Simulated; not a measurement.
# Co4C4O12, PBE: a self-consistent calculation at fixed positions

Program: an electronic-structure code (development build), plane waves with its own PAW datasets. The cell is disordered. It was generated, and needn't be a real material.

## Input

Lengths are in Å, energies in eV and positions fractional. Keys for the starting density, mixing and convergence are left out.

```yaml
crystal:
  lattice:
    - [6.197035, 0.085767, -0.091446]
    - [0.010596, 5.751519, -0.239885]
    - [0.425637, 0.221815, 5.702907]
  atoms:
    - { symbol: Co, position: [0.342001, 0.109034, 0.273119] }
    - { symbol: Co, position: [0.976489, 0.81829, 0.105455] }
    - { symbol: Co, position: [0.124883, 0.158004, 0.794062] }
    - { symbol: Co, position: [0.802993, 0.09455, 0.466164] }
    - { symbol: C, position: [0.657706, 0.910665, 0.825132] }
    - { symbol: C, position: [0.728247, 0.442193, 0.680884] }
    - { symbol: C, position: [0.504172, 0.22171, 0.820565] }
    - { symbol: C, position: [0.609576, 0.789988, 0.277174] }
    - { symbol: O, position: [0.418793, 0.544927, 0.890197] }
    - { symbol: O, position: [0.515373, 0.464343, 0.232012] }
    - { symbol: O, position: [0.168524, 0.427921, 0.486023] }
    - { symbol: O, position: [0.475313, 0.59698, 0.542294] }
    - { symbol: O, position: [0.691671, 0.60811, 0.983757] }
    - { symbol: O, position: [0.796008, 0.51309, 0.34374] }
    - { symbol: O, position: [0.18044, 0.683878, 0.768908] }
    - { symbol: O, position: [0.93012, 0.412819, 0.050266] }
    - { symbol: O, position: [0.324901, 0.711297, 0.1699] }
    - { symbol: O, position: [0.120914, 0.865852, 0.502808] }
    - { symbol: O, position: [0.895069, 0.721445, 0.680421] }
    - { symbol: O, position: [0.685057, 0.211258, 0.096739] }
kpoints:
  mp_grid: { grid: [3, 3, 3], shift: [0.0, 0.5, 0.5] }
magnetization:
  spin_polarized: false
scf:
  occupations: { method: fermi_dirac, width: 0.0307 }
  lower_state_search: "off"
hamiltonian:
  pseudopotentials: { kind: paw }
  xc: pbe
basis:
  ecutwfc: 420
```

## Result

- Free energy: -28246.1834 eV per cell, -1412.3092 eV per atom (its zero depends on the PAW datasets)
- Energy extrapolated to zero smearing: -28246.1406 eV per cell
- Valence electrons: 156
- k-points at the start of the run: 14
- Spin: not polarised

Electrons near each atom are the smooth valence density's integral over a sphere (radii in Å: Co 1.39, C 1.06, O 0.95). The spheres may overlap, only waves up to 11 Å⁻¹ are summed, and the values aren't ionic charges.

| Atom | Electrons |
|---|---|
| Co 1 | 15.95 |
| Co 2 | 16.04 |
| Co 3 | 15.91 |
| Co 4 | 16.03 |
| C 5 | 3.09 |
| C 6 | 3.15 |
| C 7 | 3.17 |
| C 8 | 3.14 |
| O 9 | 5.31 |
| O 10 | 5.31 |
| O 11 | 5.23 |
| O 12 | 5.28 |
| O 13 | 5.39 |
| O 14 | 5.33 |
| O 15 | 5.26 |
| O 16 | 5.29 |
| O 17 | 5.33 |
| O 18 | 5.31 |
| O 19 | 5.34 |
| O 20 | 5.33 |

Long-wave Fourier components of the smooth valence density, as the integral over the cell of the density times exp(-iG·r), in electrons:

| h k l | d, Å | Re | Im |
|---|---|---|---|
| 1 0 0 | 6.186 | 12.3 | 0.95 |
| 0 1 0 | 5.756 | 6.77 | -0.24 |
| 0 0 1 | 5.713 | 1.60 | -11.5 |
| 1 0 1 | 4.329 | 6.96 | 10.0 |
| 1 1 0 | 4.249 | 12.4 | 2.20 |
| 1 -1 0 | 4.180 | 17.5 | -12.8 |
| 1 0 -1 | 4.076 | -4.18 | -14.5 |
| 0 1 -1 | 4.062 | -9.90 | 15.4 |
| 0 1 1 | 4.047 | -5.30 | 3.02 |
| 1 1 1 | 3.474 | 1.95 | -1.23 |
| 1 -1 1 | 3.445 | -11.1 | -5.82 |
| 1 1 -1 | 3.348 | -10.7 | -4.83 |
| 1 -1 -1 | 3.306 | 22.1 | -24.7 |
| 2 0 0 | 3.093 | -6.15 | 5.79 |

This state isn't known to be the ground state. Spin polarisation was switched off, and a magnetic state may lie much lower.
